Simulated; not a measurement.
# CrRbF6, PBE +U: a self-consistent calculation at fixed positions

Program: an electronic-structure code (development build), plane waves with its own PAW datasets. The cell is a crystal's, with a point defect. It was generated, and needn't be a real material.

## Input

Lengths are in Å, energies in eV and positions fractional. Keys for the starting density, mixing and convergence are left out.

```yaml
crystal:
  lattice:
    - [-0.046198, 4.283767, 4.35051]
    - [4.191483, 0.051681, 4.252631]
    - [4.335493, 4.329898, -0.092329]
  atoms:
    - { symbol: Cr, position: [0.989553, 0.993589, 0.984228] }
    - { symbol: Rb, position: [0.23513, 0.283312, 0.245675] }
    - { symbol: F, position: [0.802332, 0.164679, 0.235331] }
    - { symbol: F, position: [0.18757, 0.8316, 0.169213] }
    - { symbol: F, position: [0.207363, 0.833914, 0.795914] }
    - { symbol: F, position: [0.77009, 0.209606, 0.781558] }
    - { symbol: F, position: [0.196459, 0.207963, 0.809345] }
    - { symbol: F, position: [0.810065, 0.730519, 0.215416] }
kpoints:
  mp_grid: { grid: [4, 4, 4], shift: [0.0, 0.5, 0.5] }
magnetization:
  spin_polarized: true
scf:
  occupations: { method: methfessel_paxton, width: 0.0149 }
hamiltonian:
  pseudopotentials: { kind: paw }
  xc: pbe
  hubbard: { projectors: atomic, sites: [{ species: Cr, l: d, u_eff: 5.56 }] }
total_charge: -1
basis:
  ecutwfc: 420
```

## Result

- Free energy: -11490.1802 eV per cell, -1436.2725 eV per atom (its zero depends on the PAW datasets)
- Energy extrapolated to zero smearing: -11490.1802 eV per cell
- Valence electrons: 66
- k-points at the start of the run: 32
- Spin: collinear
- Total spin moment of the cell: about 2.0 μB

Electrons near each atom are the smooth valence density's integral over a sphere (radii in Å: Cr 1.40, Rb 1.40, F 0.96). The spheres may overlap, only waves up to 11 Å⁻¹ are summed, and the values aren't ionic charges. The spin moments are the program's own, from other spheres that don't overlap.

| Atom | Electrons | Spin moment, μB |
|---|---|---|
| Cr 1 | 17.13 | 1.36 |
| Rb 2 | 7.48 | 0.00 |
| F 3 | 6.74 | -0.01 |
| F 4 | 6.85 | 0.00 |
| F 5 | 6.97 | 0.01 |
| F 6 | 6.74 | -0.01 |
| F 7 | 6.75 | 0.00 |
| F 8 | 6.72 | 0.01 |

Eigenvalues of the Hubbard occupation matrices (spin up; spin down):

- Cr 1 3d: 0.45 0.51 0.57 0.97 0.98; 0.25 0.27 0.36 0.45 0.52

Long-wave Fourier components of the smooth valence density, as its integral over the cell times exp(-iG·r), in electrons:

| h k l | d, Å | Re | Im |
|---|---|---|---|
| 0 0 1 | 5.079 | 22.4 | -5.31 |
| 1 0 0 | 5.006 | 23.8 | -5.25 |
| 1 1 1 | 4.937 | 21.7 | 8.56 |
| 0 1 0 | 4.857 | 22.3 | -6.30 |
| 1 1 0 | 4.345 | 18.3 | -0.39 |
| 0 1 1 | 4.283 | 20.5 | 5.17 |
| 1 0 1 | 4.280 | 20.0 | -4.72 |
| 1 0 -1 | 3.119 | 6.08 | -1.44 |
| 1 1 2 | 3.063 | 6.42 | 1.82 |
| 2 1 1 | 3.052 | 4.85 | -2.75 |
| 0 1 -1 | 3.046 | 5.75 | -0.94 |
| 1 -1 0 | 2.993 | 7.54 | -2.78 |
| 1 2 1 | 2.985 | 6.99 | -1.05 |
| 1 1 -1 | 2.649 | 5.51 | -5.81 |

This state isn't known to be the ground state.
